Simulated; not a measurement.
# Au2, PBE: a self-consistent calculation at fixed positions

Program: an electronic-structure code (development build), plane waves with its own PAW datasets. The system is an isolated atom, molecule or cluster in a periodic box.

## Input

Lengths are in Å, energies in eV and positions fractional. Keys for the starting density, mixing and convergence are left out.

```yaml
crystal:
  lattice:
    - [7.57074, 0.0, 0.0]
    - [0.0, 8.637533, 0.0]
    - [0.0, 0.0, 8.750546]
  atoms:
    - { symbol: Au, position: [0.656446, 0.620155, 0.834095] }
    - { symbol: Au, position: [0.786712, 0.957708, 0.968416] }
kpoints:
  mp_grid: { grid: [1, 1, 1], shift: [0.0, 0.0, 0.0] }
magnetization:
  spin_polarized: false
scf:
  occupations: { method: fermi_dirac }
  lower_state_search: "off"
hamiltonian:
  pseudopotentials: { kind: paw }
  xc: pbe
basis:
  ecutwfc: 420
```

## Result

- Free energy: -26293.8347 eV per cell, -13146.9174 eV per atom (its zero depends on the PAW datasets)
- Energy extrapolated to zero smearing: -26293.8323 eV per cell
- Valence electrons: 38
- k-points at the start of the run: 1
- Spin: not polarised

Electrons near each atom are the smooth valence density's integral over a sphere (radii in Å: Au 1.40). The spheres may overlap, only waves up to 11 Å⁻¹ are summed, and the values aren't ionic charges.

| Atom | Electrons |
|---|---|
| Au 1 | 17.53 |
| Au 2 | 17.53 |

Long-wave Fourier components of the smooth valence density, as its integral over the cell times exp(-iG·r), in electrons:

| h k l | d, Å | Re | Im |
|---|---|---|---|
| 0 0 1 | 8.751 | 26.5 | 18.9 |
| 0 1 0 | 8.637 | 4.25 | 17.0 |
| 1 0 0 | 7.571 | -5.69 | 31.5 |
| 0 1 1 | 6.147 | -1.16 | 2.93 |
| 0 1 -1 | 6.147 | 20.5 | 17.5 |
| 1 0 1 | 5.725 | -15.9 | 15.5 |
| 1 0 -1 | 5.725 | 14.0 | 29.7 |
| 1 1 0 | 5.693 | -3.48 | 0.23 |
| 1 -1 0 | 5.693 | 23.8 | 10.7 |
| 1 1 1 | 4.772 | 8.18 | 5.06 |
| 1 1 -1 | 4.772 | -12.0 | 9.86 |
| 1 -1 1 | 4.772 | 15.2 | 26.0 |
| 1 -1 -1 | 4.772 | 14.6 | -2.91 |
| 0 0 2 | 4.375 | 6.45 | 18.8 |

This state isn't known to be the ground state.
